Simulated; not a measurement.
# Sb3CuHf2, PBE0: a self-consistent calculation at fixed positions

Program: an electronic-structure code (development build), plane waves with its own PAW datasets. The cell matches entry 1526691 of the Crystallography Open Database, at 1.019 times its volume per atom.

## Input

Lengths are in Å, energies in eV and positions fractional. Keys for the starting density, mixing and convergence are left out.

```yaml
crystal:
  lattice:
    - [3.946186, 0.0, 0.0]
    - [0.0, 3.946186, 0.0]
    - [0.0, 0.0, 8.648583]
  atoms:
    - { symbol: Sb, position: [0.5, 0.5, 0.0], spin: 0.0 }
    - { symbol: Cu, position: [0.0, 0.0, 0.0], spin: 1.0 }
    - { symbol: Hf, position: [0.0, 0.5, 0.734], spin: 0.0 }
    - { symbol: Hf, position: [0.5, 0.0, 0.266], spin: 0.0 }
    - { symbol: Sb, position: [0.0, 0.5, 0.382], spin: 0.0 }
    - { symbol: Sb, position: [0.5, 0.0, 0.618], spin: 0.0 }
kpoints:
  mp_grid: { grid: [3, 3, 1], shift: [0, 0, 0] }
magnetization:
  spin_polarized: true
scf:
  occupations: { method: fermi_dirac, width: 0.1234 }
  lower_state_search: full
hamiltonian:
  pseudopotentials: { kind: paw }
  xc: pbe0
basis:
  ecutwfc: 420
```

## Result

The hybrid ran on the mesh above. Its free energy and density were then corrected to a 5×5×2 mesh, by adding the change that a PBE run showed between the two meshes.

- Free energy: -57529.3330 eV per cell, -9588.2222 eV per atom (its zero depends on the PAW datasets)
- Valence electrons: 116
- Spin: collinear
- Total spin moment of the cell: about 0.7 μB

Electrons near each atom are the smooth valence density's integral over a sphere (radii in Å: Sb 1.40, Cu 1.40, Hf 1.40). The spheres may overlap, only waves up to 11 Å⁻¹ are summed, and the values aren't ionic charges. The spin moments are the program's own, from other spheres that don't overlap.

| Atom | Electrons | Spin moment, μB |
|---|---|---|
| Sb 1 | 13.21 | 0.09 |
| Cu 2 | 18.47 | 0.14 |
| Hf 3 | 23.82 | 0.05 |
| Hf 4 | 23.82 | 0.11 |
| Sb 5 | 13.23 | -0.01 |
| Sb 6 | 13.22 | -0.01 |

Long-wave Fourier components of the smooth valence density, as its integral over the cell times exp(-iG·r), in electrons:

| h k l | d, Å | Re | Im |
|---|---|---|---|
| 0 0 1 | 8.649 | 6.78 | 0.00 |
| 0 0 2 | 4.324 | -11.1 | 0.00 |
| 0 1 0 | 3.946 | 5.30 | 0.00 |
| 1 0 0 | 3.946 | 5.33 | 0.00 |
| 0 1 1 | 3.590 | 5.50 | -24.5 |
| 0 1 -1 | 3.590 | 5.50 | 24.5 |
| 1 0 1 | 3.590 | 5.51 | 24.4 |
| 1 0 -1 | 3.590 | 5.51 | -24.4 |
| 0 1 2 | 2.915 | 5.78 | -10.5 |
| 0 1 -2 | 2.915 | 5.78 | 10.5 |
| 1 0 2 | 2.915 | 5.79 | 10.5 |
| 1 0 -2 | 2.915 | 5.79 | -10.5 |
| 0 0 3 | 2.883 | 43.4 | 0.00 |
| 1 1 0 | 2.790 | -27.0 | 0.00 |

This state isn't known to be the ground state.
